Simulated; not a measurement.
# F4GaCu, PBE: a self-consistent calculation at fixed positions

Program: an electronic-structure code (development build), plane waves with its own PAW datasets. The cell is a known structure type with other elements put in, at an estimated volume. It was generated, and needn't be a real material.

## Input

Lengths are in Å, energies in eV and positions fractional. Keys for the starting density, mixing and convergence are left out.

```yaml
crystal:
  lattice:
    - [0.0, 4.305533, 0.0]
    - [4.305533, 0.0, 0.0]
    - [2.152766, 2.152766, -4.042458]
  atoms:
    - { symbol: F, position: [0.63705, 0.62495, 0.24778] }
    - { symbol: F, position: [0.37505, 0.88483, 0.75222] }
    - { symbol: F, position: [0.11517, 0.12727, 0.24778] }
    - { symbol: F, position: [0.87273, 0.36295, 0.75222] }
    - { symbol: Ga, position: [0.75, 0.25, 0.5] }
    - { symbol: Cu, position: [0.5, 0.5, 0.0] }
kpoints:
  mp_grid: { grid: [5, 5, 5], shift: [0.0, 0.0, 0.5] }
magnetization:
  spin_polarized: false
scf:
  occupations: { method: fermi_dirac, width: 0.0654 }
  lower_state_search: "off"
hamiltonian:
  pseudopotentials: { kind: paw }
  xc: pbe
basis:
  ecutwfc: 420
```

## Result

- Free energy: -13640.4689 eV per cell, -2273.4115 eV per atom (its zero depends on the PAW datasets)
- Energy extrapolated to zero smearing: -13640.4579 eV per cell
- Valence electrons: 60
- k-points at the start of the run: 21
- Spin: not polarised

Electrons near each atom are the smooth valence density's integral over a sphere (radii in Å: F 0.96, Ga 1.40, Cu 1.40). The spheres may overlap, only waves up to 11 Å⁻¹ are summed, and the values aren't ionic charges.

| Atom | Electrons |
|---|---|
| F 1 | 6.76 |
| F 2 | 6.76 |
| F 3 | 6.76 |
| F 4 | 6.76 |
| Ga 5 | 13.44 |
| Cu 6 | 19.72 |

Long-wave Fourier components of the smooth valence density, as its integral over the cell times exp(-iG·r), in electrons:

| h k l | d, Å | Re | Im |
|---|---|---|---|
| 0 0 1 | 4.043 | 6.38 | 0.00 |
| 1 0 0 | 3.800 | -15.3 | 10.5 |
| 0 1 0 | 3.800 | -15.3 | -10.5 |
| 0 1 1 | 3.800 | -15.3 | 10.5 |
| 1 0 1 | 3.800 | -15.3 | -10.5 |
| 1 1 1 | 3.045 | 5.73 | 0.00 |
| 1 -1 0 | 3.045 | 5.73 | 0.00 |
| 1 1 0 | 2.432 | 21.2 | -19.1 |
| 1 1 2 | 2.432 | 21.2 | 19.1 |
| 1 -1 1 | 2.432 | 21.2 | -19.1 |
| 1 -1 -1 | 2.432 | 21.2 | 19.1 |
| 0 1 2 | 2.284 | -13.0 | -7.14 |
| 0 1 -1 | 2.284 | -13.0 | 7.14 |
| 1 0 2 | 2.284 | -13.0 | 7.14 |

This state isn't known to be the ground state.
